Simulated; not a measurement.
# PtSbNa, r2SCAN: a self-consistent calculation at fixed positions

Program: an electronic-structure code (development build), plane waves with its own PAW datasets. The cell is a known structure type with other elements put in, then strained and with its atoms displaced. It was generated, and needn't be a real material.

## Input

Lengths are in Å, energies in eV and positions fractional. Keys for the starting density, mixing and convergence are left out.

```yaml
crystal:
  lattice:
    - [-0.005978, 3.194935, 3.227072]
    - [3.197007, -0.005154, 3.226248]
    - [3.202231, 3.199335, -0.010378]
  atoms:
    - { symbol: Pt, position: [0.274928, 0.306268, 0.212337] }
    - { symbol: Sb, position: [0.964209, 0.957403, 0.027644] }
    - { symbol: Na, position: [0.485062, 0.540668, 0.532859] }
kpoints:
  mp_grid: { grid: [5, 5, 5], shift: [0.5, 0.5, 0.0] }
magnetization:
  spin_polarized: false
scf:
  occupations: { method: fermi_dirac }
  lower_state_search: "off"
hamiltonian:
  pseudopotentials: { kind: paw }
  xc: r2scan
basis:
  ecutwfc: 500
```

## Result

- Free energy: -20525.0093 eV per cell, -6841.6698 eV per atom (its zero depends on the PAW datasets)
- Energy extrapolated to zero smearing: -20524.9797 eV per cell
- Valence electrons: 42
- k-points at the start of the run: 63
- Spin: not polarised

Electrons near each atom are the smooth valence density's integral over a sphere (radii in Å: Pt 1.40, Sb 1.40, Na 1.40). The spheres may overlap, only waves up to 11 Å⁻¹ are summed, and the values aren't ionic charges.

| Atom | Electrons |
|---|---|
| Pt 1 | 17.14 |
| Sb 2 | 13.21 |
| Na 3 | 8.59 |

Long-wave Fourier components of the smooth valence density, as its integral over the cell times exp(-iG·r), in electrons:

| h k l | d, Å | Re | Im |
|---|---|---|---|
| 0 0 1 | 3.716 | 6.17 | -12.8 |
| 1 0 0 | 3.709 | 0.84 | -11.1 |
| 0 1 0 | 3.708 | -1.54 | -7.54 |
| 1 1 1 | 3.700 | 6.56 | 18.2 |
| 1 1 0 | 3.232 | 4.88 | 9.03 |
| 0 1 1 | 3.203 | 3.91 | -0.81 |
| 1 0 1 | 3.200 | 4.58 | -1.24 |
| 1 0 -1 | 2.279 | 19.0 | 1.33 |
| 0 1 -1 | 2.277 | 18.4 | -1.79 |
| 1 2 1 | 2.271 | 16.7 | -4.24 |
| 2 1 1 | 2.270 | 18.5 | -1.32 |
| 1 -1 0 | 2.264 | 19.7 | 3.23 |
| 1 1 2 | 2.263 | 19.3 | -2.43 |
| 1 1 -1 | 1.949 | -4.96 | -1.11 |

This state isn't known to be the ground state.
